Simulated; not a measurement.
# Sb8Ag4Ce4, PBE: a self-consistent calculation at fixed positions

Program: an electronic-structure code (development build), plane waves with its own PAW datasets. The cell is strained, with displaced atoms. It was generated, and needn't be a real material.

## Input

Lengths are in Å, energies in eV and positions fractional. Keys for the starting density, mixing and convergence are left out.

```yaml
crystal:
  lattice:
    - [8.716335, 0.0298, 0.024241]
    - [0.0149, 4.342891, -0.004545]
    - [4.387946, 0.003733, 10.781053]
  atoms:
    - { symbol: Sb, position: [0.377133, 0.244222, 0.002697] }
    - { symbol: Sb, position: [0.8801, 0.234385, 0.001692] }
    - { symbol: Sb, position: [0.129241, 0.740315, 0.994458] }
    - { symbol: Sb, position: [0.640065, 0.762477, 0.991443] }
    - { symbol: Ag, position: [0.121607, 0.223302, 0.504977] }
    - { symbol: Ag, position: [0.613953, 0.236978, 0.496869] }
    - { symbol: Ag, position: [0.372082, 0.75486, 0.493529] }
    - { symbol: Ag, position: [0.864602, 0.753976, 0.492665] }
    - { symbol: Sb, position: [0.294164, 0.246433, 0.673205] }
    - { symbol: Sb, position: [0.79881, 0.222903, 0.667826] }
    - { symbol: Sb, position: [0.221016, 0.768776, 0.329004] }
    - { symbol: Sb, position: [0.710853, 0.734424, 0.31818] }
    - { symbol: Ce, position: [0.02223, 0.236354, 0.233694] }
    - { symbol: Ce, position: [0.502543, 0.243898, 0.225238] }
    - { symbol: Ce, position: [0.492808, 0.764033, 0.759325] }
    - { symbol: Ce, position: [0.988109, 0.746837, 0.775296] }
kpoints:
  mp_grid: { grid: [3, 4, 2], shift: [0.5, 0.0, 0.0] }
magnetization:
  spin_polarized: false
scf:
  occupations: { method: fermi_dirac }
  lower_state_search: "off"
hamiltonian:
  pseudopotentials: { kind: paw }
  xc: pbe
basis:
  ecutwfc: 420
```

## Result

- Free energy: -108550.7962 eV per cell, -6784.4248 eV per atom (its zero depends on the PAW datasets)
- Energy extrapolated to zero smearing: -108550.3572 eV per cell
- Valence electrons: 244
- k-points at the start of the run: 14
- Spin: not polarised

Electrons near each atom are the smooth valence density's integral over a sphere (radii in Å: Sb 1.40, Ag 1.40, Ce 1.40). The spheres may overlap, only waves up to 11 Å⁻¹ are summed, and the values aren't ionic charges.

| Atom | Electrons |
|---|---|
| Sb 1 | 13.14 |
| Sb 2 | 13.15 |
| Sb 3 | 13.14 |
| Sb 4 | 13.15 |
| Ag 5 | 18.11 |
| Ag 6 | 18.08 |
| Ag 7 | 18.11 |
| Ag 8 | 18.07 |
| Sb 9 | 13.24 |
| Sb 10 | 13.22 |
| Sb 11 | 13.28 |
| Sb 12 | 13.19 |
| Ce 13 | 9.30 |
| Ce 14 | 9.34 |
| Ce 15 | 9.31 |
| Ce 16 | 9.34 |

Long-wave Fourier components of the smooth valence density, as its integral over the cell times exp(-iG·r), in electrons:

| h k l | d, Å | Re | Im |
|---|---|---|---|
| 0 0 1 | 10.769 | -37.4 | -0.95 |
| 1 0 1 | 8.095 | 1.88 | 2.61 |
| 1 0 0 | 8.064 | -0.92 | -0.90 |
| 1 0 2 | 5.557 | -0.02 | 1.15 |
| 1 0 -1 | 5.526 | 2.66 | -0.55 |
| 0 0 2 | 5.384 | 53.7 | 2.22 |
| 2 0 1 | 4.358 | -0.81 | 0.29 |
| 0 1 0 | 4.343 | 10.3 | 0.30 |
| 2 0 2 | 4.048 | 10.6 | -1.84 |
| 2 0 0 | 4.032 | -12.9 | 2.76 |
| 0 1 -1 | 4.031 | -15.9 | -1.14 |
| 0 1 1 | 4.025 | 7.99 | 1.52 |
| 1 0 3 | 3.870 | -0.47 | 1.90 |
| 1 0 -2 | 3.853 | 1.16 | 0.37 |

This state isn't known to be the ground state.
